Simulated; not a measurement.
# NTl2Cl6, PBE: a self-consistent calculation at fixed positions

Program: an electronic-structure code (development build), plane waves with its own PAW datasets. The cell is a known structure type with other elements put in, at an estimated volume. It was generated, and needn't be a real material.

## Input

Lengths are in Å, energies in eV and positions fractional. Keys for the starting density, mixing and convergence are left out.

```yaml
crystal:
  lattice:
    - [0.0, 4.847943, 4.847943]
    - [4.847943, 0.0, 4.847943]
    - [4.847943, 4.847943, 0.0]
  atoms:
    - { symbol: "N", position: [0.0, 0.0, 0.0] }
    - { symbol: Tl, position: [0.25, 0.25, 0.25] }
    - { symbol: Tl, position: [0.75, 0.75, 0.75] }
    - { symbol: Cl, position: [0.765, 0.235, 0.235] }
    - { symbol: Cl, position: [0.235, 0.765, 0.235] }
    - { symbol: Cl, position: [0.235, 0.765, 0.765] }
    - { symbol: Cl, position: [0.765, 0.235, 0.765] }
    - { symbol: Cl, position: [0.235, 0.235, 0.765] }
    - { symbol: Cl, position: [0.765, 0.765, 0.235] }
kpoints:
  mp_grid: { grid: [3, 3, 3], shift: [0.0, 0.0, 0.0] }
magnetization:
  spin_polarized: false
scf:
  occupations: { method: fermi_dirac }
  lower_state_search: "off"
hamiltonian:
  pseudopotentials: { kind: paw }
  xc: pbe
basis:
  ecutwfc: 420
```

## Result

- Free energy: -29748.5507 eV per cell, -3305.3945 eV per atom (its zero depends on the PAW datasets)
- Energy extrapolated to zero smearing: -29748.4236 eV per cell
- Valence electrons: 73
- k-points at the start of the run: 4
- Spin: not polarised

Electrons near each atom are the smooth valence density's integral over a sphere (radii in Å: N 1.02, Tl 1.40, Cl 1.28). The spheres may overlap, only waves up to 11 Å⁻¹ are summed, and the values aren't ionic charges.

| Atom | Electrons |
|---|---|
| N 1 | 4.15 |
| Tl 2 | 11.07 |
| Tl 3 | 11.07 |
| Cl 4 | 6.04 |
| Cl 5 | 6.04 |
| Cl 6 | 6.04 |
| Cl 7 | 6.04 |
| Cl 8 | 6.04 |
| Cl 9 | 6.04 |

Long-wave Fourier components of the smooth valence density, as its integral over the cell times exp(-iG·r), in electrons:

| h k l | d, Å | Re | Im |
|---|---|---|---|
| 0 1 0 | 5.598 | 7.52 | 0.00 |
| 1 0 0 | 5.598 | 7.52 | 0.00 |
| 1 1 1 | 5.598 | 7.52 | 0.00 |
| 0 0 1 | 5.598 | 7.52 | 0.00 |
| 0 1 1 | 4.848 | -4.66 | 0.00 |
| 1 0 1 | 4.848 | -4.66 | 0.00 |
| 1 1 0 | 4.848 | -4.66 | 0.00 |
| 1 2 1 | 3.428 | 11.0 | 0.00 |
| 1 -1 0 | 3.428 | 11.0 | 0.00 |
| 2 1 1 | 3.428 | 11.0 | 0.00 |
| 0 1 -1 | 3.428 | 11.0 | 0.00 |
| 1 0 -1 | 3.428 | 11.0 | 0.00 |
| 1 1 2 | 3.428 | 11.0 | 0.00 |
| 0 2 1 | 2.923 | 2.39 | 0.00 |

This state isn't known to be the ground state.
